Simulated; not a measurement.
# SmTe, PBE +U with spin-orbit coupling: a self-consistent calculation at fixed positions

Program: an electronic-structure code (development build), plane waves with its own PAW datasets. The cell is a known structure type with other elements put in, at an estimated volume. It was generated, and needn't be a real material.

## Input

Lengths are in Å, energies in eV and positions fractional. Keys for the starting density, mixing and convergence are left out.

```yaml
crystal:
  lattice:
    - [0.0, 3.3153069, 3.3153069]
    - [3.3153069, 0.0, 3.3153069]
    - [3.3153069, 3.3153069, 0.0]
  atoms:
    - { symbol: Sm, position: [0.0, 0.0, 0.0] }
    - { symbol: Te, position: [0.5, 0.5, 0.5] }
kpoints:
  mp_grid: { grid: [5, 5, 5], shift: [0.0, 0.0, 0.0] }
magnetization:
  noncollinear: true
  spin_orbit: true
scf:
  occupations: { method: gaussian, width: 0.0583 }
hamiltonian:
  pseudopotentials: { kind: paw_fr }
  xc: pbe
  hubbard:
    projectors: all-electron-ortho-atomic
    sites: [{ species: Sm, l: f, u: 3.38, j: 0.64 }]
basis:
  ecutwfc: 420
```

## Result

- Free energy: -15237.2419 eV per cell, -7618.6209 eV per atom (its zero depends on the PAW datasets)
- Energy extrapolated to zero smearing: -15237.2411 eV per cell
- Valence electrons: 32
- k-points at the start of the run: 10
- Spin: spinor wavefunctions, with every site's spin moment under 0.01 μB

Electrons near each atom are the smooth valence density's integral over a sphere (radii in Å: Sm 1.40, Te 1.40). The spheres may overlap, only waves up to 11 Å⁻¹ are summed, and the values aren't ionic charges.

| Atom | Electrons |
|---|---|
| Sm 1 | 13.73 |
| Te 2 | 14.21 |

Eigenvalues of the Hubbard occupation matrices (spin and orbital together):

- Sm 1 4f: 0.00 0.00 0.00 0.00 0.00 0.00 0.00 0.00 0.98 0.98 0.98 0.98 0.98 0.98

Long-wave Fourier components of the smooth valence density, as its integral over the cell times exp(-iG·r), in electrons:

| h k l | d, Å | Re | Im |
|---|---|---|---|
| 0 0 1 | 3.828 | -0.70 | 0.00 |
| 0 1 0 | 3.828 | -0.70 | 0.00 |
| 1 0 0 | 3.828 | -0.70 | 0.00 |
| 1 1 1 | 3.828 | -0.70 | 0.00 |
| 0 1 1 | 3.315 | 19.8 | 0.00 |
| 1 0 1 | 3.315 | 19.8 | 0.00 |
| 1 1 0 | 3.315 | 19.8 | 0.00 |
| 0 1 -1 | 2.344 | 14.0 | 0.00 |
| 1 0 -1 | 2.344 | 14.0 | 0.00 |
| 1 1 2 | 2.344 | 14.0 | 0.00 |
| 1 2 1 | 2.344 | 14.0 | 0.00 |
| 1 -1 0 | 2.344 | 14.0 | 0.00 |
| 2 1 1 | 2.344 | 14.0 | 0.00 |
| 0 1 2 | 1.999 | -0.61 | 0.00 |

A later search on this cell and these settings reached a lower state, so the state above isn't the ground state. An open f shell has many self-consistent states, and a run often ends in a higher one.
